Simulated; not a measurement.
# W2S6Ba2, r2SCAN: a self-consistent calculation at fixed positions

Program: an electronic-structure code (development build), plane waves with its own PAW datasets. The cell is a known structure type with other elements put in, at an estimated volume. It was generated, and needn't be a real material.

## Input

Lengths are in Å, energies in eV and positions fractional. Keys for the starting density, mixing and convergence are left out.

```yaml
crystal:
  lattice:
    - [6.808072, 0.0, 0.0]
    - [-3.404036, 5.895965, 0.0]
    - [0.0, 0.0, 5.842688]
  atoms:
    - { symbol: W, position: [0.0, 0.0, 0.0] }
    - { symbol: W, position: [0.0, 0.0, 0.5] }
    - { symbol: S, position: [0.1655, 0.331, 0.25] }
    - { symbol: S, position: [0.8345, 0.1655, 0.75] }
    - { symbol: S, position: [0.669, 0.8345, 0.25] }
    - { symbol: S, position: [0.8345, 0.669, 0.75] }
    - { symbol: S, position: [0.1655, 0.8345, 0.25] }
    - { symbol: S, position: [0.331, 0.1655, 0.75] }
    - { symbol: Ba, position: [0.3333, 0.6667, 0.75] }
    - { symbol: Ba, position: [0.6666, 0.3333, 0.25] }
kpoints:
  mp_grid: { grid: [3, 3, 3], shift: [0.0, 0.0, 0.5] }
magnetization:
  spin_polarized: false
scf:
  occupations: { method: methfessel_paxton, width: 0.0237 }
  lower_state_search: "off"
hamiltonian:
  pseudopotentials: { kind: paw }
  xc: r2scan
basis:
  ecutwfc: 500
```

## Result

- Free energy: -38171.0642 eV per cell, -3817.1064 eV per atom (its zero depends on the PAW datasets)
- Energy extrapolated to zero smearing: -38171.0645 eV per cell
- Valence electrons: 84
- k-points at the start of the run: 8
- Spin: not polarised

Electrons near each atom are the smooth valence density's integral over a sphere (radii in Å: W 1.40, S 1.32, Ba 1.40). The spheres may overlap, only waves up to 11 Å⁻¹ are summed, and the values aren't ionic charges.

| Atom | Electrons |
|---|---|
| W 1 | 12.54 |
| W 2 | 12.54 |
| S 3 | 5.47 |
| S 4 | 5.47 |
| S 5 | 5.47 |
| S 6 | 5.47 |
| S 7 | 5.47 |
| S 8 | 5.47 |
| Ba 9 | 7.28 |
| Ba 10 | 7.28 |

Long-wave Fourier components of the smooth valence density, as its integral over the cell times exp(-iG·r), in electrons:

| h k l | d, Å | Re | Im |
|---|---|---|---|
| 0 1 0 | 5.896 | 21.2 | 0.00 |
| 1 0 0 | 5.896 | 21.1 | 0.00 |
| 1 -1 0 | 5.896 | 21.1 | 0.00 |
| 0 1 1 | 4.150 | -2.45 | 0.00 |
| 0 1 -1 | 4.150 | 2.45 | 0.00 |
| 1 0 1 | 4.150 | 2.45 | 0.00 |
| 1 0 -1 | 4.150 | -2.45 | 0.00 |
| 1 -1 1 | 4.150 | -2.45 | 0.00 |
| 1 -1 -1 | 4.150 | 2.45 | 0.00 |
| 1 1 0 | 3.404 | 18.3 | 0.00 |
| 1 -2 0 | 3.404 | 18.3 | 0.00 |
| 2 -1 0 | 3.404 | 18.3 | 0.01 |
| 0 2 0 | 2.948 | 3.34 | 0.00 |
| 2 0 0 | 2.948 | 3.35 | 0.00 |

This state isn't known to be the ground state.
